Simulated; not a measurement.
# B2Ge2S8K2, r2SCAN: a self-consistent calculation at fixed positions

Program: an electronic-structure code (development build), plane waves with its own PAW datasets. The cell is a known structure type with other elements put in, at an estimated volume. It was generated, and needn't be a real material.

## Input

Lengths are in Å, energies in eV and positions fractional. Keys for the starting density, mixing and convergence are left out.

```yaml
crystal:
  lattice:
    - [6.276536, 0.0, 0.0]
    - [0.0, 6.445307, 0.0]
    - [-2.583467, 0.0, 7.954867]
  atoms:
    - { symbol: B, position: [0.22959, 0.13737, 0.55137] }
    - { symbol: B, position: [0.77041, 0.63737, 0.44863] }
    - { symbol: Ge, position: [0.2207, 0.6024, 0.32269] }
    - { symbol: Ge, position: [0.7793, 0.1024, 0.67731] }
    - { symbol: S, position: [0.0145, 0.872, 0.2949] }
    - { symbol: S, position: [0.9855, 0.372, 0.7051] }
    - { symbol: S, position: [0.0279, 0.8633, 0.7226] }
    - { symbol: S, position: [0.9721, 0.3633, 0.2774] }
    - { symbol: S, position: [0.5793, 0.101, 0.8377] }
    - { symbol: S, position: [0.4207, 0.601, 0.1623] }
    - { symbol: S, position: [0.5685, 0.0412, 0.4259] }
    - { symbol: S, position: [0.4315, 0.5412, 0.5741] }
    - { symbol: K, position: [0.2665, 0.117, 0.0638] }
    - { symbol: K, position: [0.7335, 0.617, 0.9362] }
kpoints:
  mp_grid: { grid: [3, 3, 3], shift: [0.5, 0.0, 0.5] }
magnetization:
  spin_polarized: false
scf:
  occupations: { method: fermi_dirac }
  lower_state_search: "off"
hamiltonian:
  pseudopotentials: { kind: paw }
  xc: r2scan
basis:
  ecutwfc: 500
```

## Result

- Free energy: -19247.1748 eV per cell, -1374.7982 eV per atom (its zero depends on the PAW datasets)
- Energy extrapolated to zero smearing: -19247.0607 eV per cell
- Valence electrons: 100
- k-points at the start of the run: 10
- Spin: not polarised

Electrons near each atom are the smooth valence density's integral over a sphere (radii in Å: B 1.15, Ge 1.40, S 1.32, K 1.40). The spheres may overlap, only waves up to 11 Å⁻¹ are summed, and the values aren't ionic charges.

| Atom | Electrons |
|---|---|
| B 1 | 1.81 |
| B 2 | 1.81 |
| Ge 3 | 13.82 |
| Ge 4 | 13.82 |
| S 5 | 5.27 |
| S 6 | 5.27 |
| S 7 | 5.27 |
| S 8 | 5.27 |
| S 9 | 5.37 |
| S 10 | 5.37 |
| S 11 | 5.26 |
| S 12 | 5.26 |
| K 13 | 7.84 |
| K 14 | 7.84 |

Long-wave Fourier components of the smooth valence density, as its integral over the cell times exp(-iG·r), in electrons:

| h k l | d, Å | Re | Im |
|---|---|---|---|
| 0 0 1 | 7.955 | -10.4 | 0.00 |
| 1 0 0 | 5.970 | 5.29 | 0.00 |
| 1 0 -1 | 5.693 | 22.3 | 0.00 |
| 0 1 1 | 5.008 | 13.1 | 16.0 |
| 0 1 -1 | 5.008 | -13.1 | -16.0 |
| 1 1 0 | 4.380 | 6.75 | 10.9 |
| 1 -1 0 | 4.380 | -6.75 | 10.9 |
| 1 1 -1 | 4.267 | -10.7 | -16.8 |
| 1 -1 -1 | 4.267 | 10.7 | -16.8 |
| 1 0 1 | 4.193 | -28.8 | 0.00 |
| 0 0 2 | 3.977 | -14.5 | 0.00 |
| 1 0 -2 | 3.915 | -17.6 | 0.00 |
| 1 1 1 | 3.515 | -10.3 | -12.4 |
| 1 -1 1 | 3.515 | 10.3 | -12.4 |

This state isn't known to be the ground state.
